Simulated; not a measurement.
# ZrS2Na, BLYP: a self-consistent calculation at fixed positions

Program: an electronic-structure code (development build), plane waves with its own PAW datasets. The cell is a known structure type with other elements put in, at an estimated volume. It was generated, and needn't be a real material.

## Input

Lengths are in Å, energies in eV and positions fractional. Keys for the starting density, mixing and convergence are left out.

```yaml
crystal:
  lattice:
    - [1.894025, 3.280547, 0.0]
    - [-1.894025, 3.280547, 0.0]
    - [0.0, -2.187028, 6.400891]
  atoms:
    - { symbol: Zr, position: [0.0, 0.0, 0.0] }
    - { symbol: S, position: [0.25716, 0.25716, 0.77148] }
    - { symbol: S, position: [0.74284, 0.74284, 0.22852] }
    - { symbol: Na, position: [0.5, 0.5, 0.5] }
kpoints:
  mp_grid: { grid: [6, 6, 3], shift: [0.0, 0.0, 0.5] }
magnetization:
  spin_polarized: false
scf:
  occupations: { method: fermi_dirac }
  lower_state_search: "off"
hamiltonian:
  pseudopotentials: { kind: paw }
  xc: blyp
basis:
  ecutwfc: 420
```

## Result

- Free energy: -7505.3563 eV per cell, -1876.3391 eV per atom (its zero depends on the PAW datasets)
- Energy extrapolated to zero smearing: -7505.3183 eV per cell
- Valence electrons: 33
- k-points at the start of the run: 34
- Spin: not polarised

Electrons near each atom are the smooth valence density's integral over a sphere (radii in Å: Zr 1.40, S 1.32, Na 1.40). The spheres may overlap, only waves up to 11 Å⁻¹ are summed, and the values aren't ionic charges.

| Atom | Electrons |
|---|---|
| Zr 1 | 9.99 |
| S 2 | 5.49 |
| S 3 | 5.49 |
| Na 4 | 8.35 |

Long-wave Fourier components of the smooth valence density, as its integral over the cell times exp(-iG·r), in electrons:

| h k l | d, Å | Re | Im |
|---|---|---|---|
| 0 0 1 | 6.401 | 3.09 | 0.00 |
| 1 0 0 | 3.234 | -0.73 | 0.00 |
| 1 1 -1 | 3.234 | -0.73 | 0.00 |
| 0 1 0 | 3.234 | -0.73 | 0.00 |
| 0 0 2 | 3.200 | 7.35 | 0.00 |
| 0 1 -1 | 3.104 | 7.17 | 0.00 |
| 1 0 -1 | 3.104 | 7.17 | 0.00 |
| 1 1 0 | 3.104 | 7.17 | 0.00 |
| 1 1 -2 | 2.708 | 15.9 | 0.00 |
| 0 1 1 | 2.708 | 15.9 | 0.00 |
| 1 0 1 | 2.708 | 15.9 | 0.00 |
| 1 0 -2 | 2.494 | -2.31 | 0.00 |
| 1 1 1 | 2.494 | -2.31 | 0.00 |
| 0 1 -2 | 2.494 | -2.31 | 0.00 |

This state isn't known to be the ground state.
